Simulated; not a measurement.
# SCu2Ce2F2, PBEsol +U: a self-consistent calculation at fixed positions

Program: an electronic-structure code (development build), plane waves with its own PAW datasets. The cell is a crystal's, with a point defect. It was generated, and needn't be a real material.

## Input

Lengths are in Å, energies in eV and positions fractional. Keys for the starting density, mixing and convergence are left out.

```yaml
crystal:
  lattice:
    - [4.052043, 0.007665, -0.006297]
    - [0.007665, 4.007723, -0.011723]
    - [-0.0134, -0.024946, 8.557951]
  atoms:
    - { symbol: S, position: [0.752344, 0.765064, 0.327789] }
    - { symbol: Cu, position: [0.254506, 0.744367, 0.494976], spin: 1.0 }
    - { symbol: Cu, position: [0.759585, 0.254579, 0.502806], spin: 1.0 }
    - { symbol: Ce, position: [0.255225, 0.251257, 0.156283], spin: 1.0 }
    - { symbol: Ce, position: [0.745768, 0.758893, 0.842655], spin: 1.0 }
    - { symbol: F, position: [0.259716, 0.757966, 0.000585] }
    - { symbol: F, position: [0.740521, 0.25592, 0.994794] }
kpoints:
  mp_grid: { grid: [5, 5, 2], shift: [0.5, 0.0, 0.0] }
magnetization:
  spin_polarized: true
scf:
  occupations: { method: fermi_dirac, width: 0.0362 }
hamiltonian:
  pseudopotentials: { kind: paw }
  xc: pbesol
  hubbard:
    projectors: atomic
    sites:
      - { species: Ce, l: f, u_eff: 2.31 }
      - { species: Cu, l: d, u_eff: 5.55 }
    double_counting: amf
basis:
  ecutwfc: 420
```

## Result

- Free energy: -28638.9148 eV per cell, -4091.2735 eV per atom (its zero depends on the PAW datasets)
- Energy extrapolated to zero smearing: -28638.9063 eV per cell
- Valence electrons: 82
- k-points at the start of the run: 26
- Spin: collinear
- Total spin moment of the cell: about 3.5 μB

Electrons near each atom are the smooth valence density's integral over a sphere (radii in Å: S 1.32, Cu 1.40, Ce 1.40, F 0.96). The spheres may overlap, only waves up to 11 Å⁻¹ are summed, and the values aren't ionic charges. The spin moments are the program's own, from other spheres that don't overlap.

| Atom | Electrons | Spin moment, μB |
|---|---|---|
| S 1 | 5.34 | 0.00 |
| Cu 2 | 18.22 | 0.03 |
| Cu 3 | 18.21 | 0.03 |
| Ce 4 | 9.40 | 1.19 |
| Ce 5 | 9.37 | 1.23 |
| F 6 | 6.75 | 0.03 |
| F 7 | 6.75 | 0.03 |

Long-wave Fourier components of the smooth valence density, as its integral over the cell times exp(-iG·r), in electrons:

| h k l | d, Å | Re | Im |
|---|---|---|---|
| 0 0 1 | 8.558 | -14.2 | -4.76 |
| 0 0 2 | 4.279 | 37.3 | 3.86 |
| 1 0 0 | 4.052 | -0.56 | 3.73 |
| 0 1 0 | 4.008 | -0.28 | 3.65 |
| 1 0 -1 | 3.667 | 6.64 | -1.60 |
| 1 0 1 | 3.658 | -9.50 | -1.57 |
| 0 1 -1 | 3.638 | 7.14 | -1.60 |
| 0 1 1 | 3.621 | -4.89 | -1.53 |
| 1 0 -2 | 2.947 | 9.30 | -1.50 |
| 1 0 2 | 2.938 | -9.49 | -1.52 |
| 0 1 -2 | 2.934 | 10.3 | -1.92 |
| 0 1 2 | 2.917 | -12.4 | -1.04 |
| 1 1 0 | 2.855 | 27.9 | -1.07 |
| 0 0 3 | 2.853 | -23.8 | 0.21 |

This state isn't known to be the ground state. An open f shell has many self-consistent states, and a run often ends in a higher one.
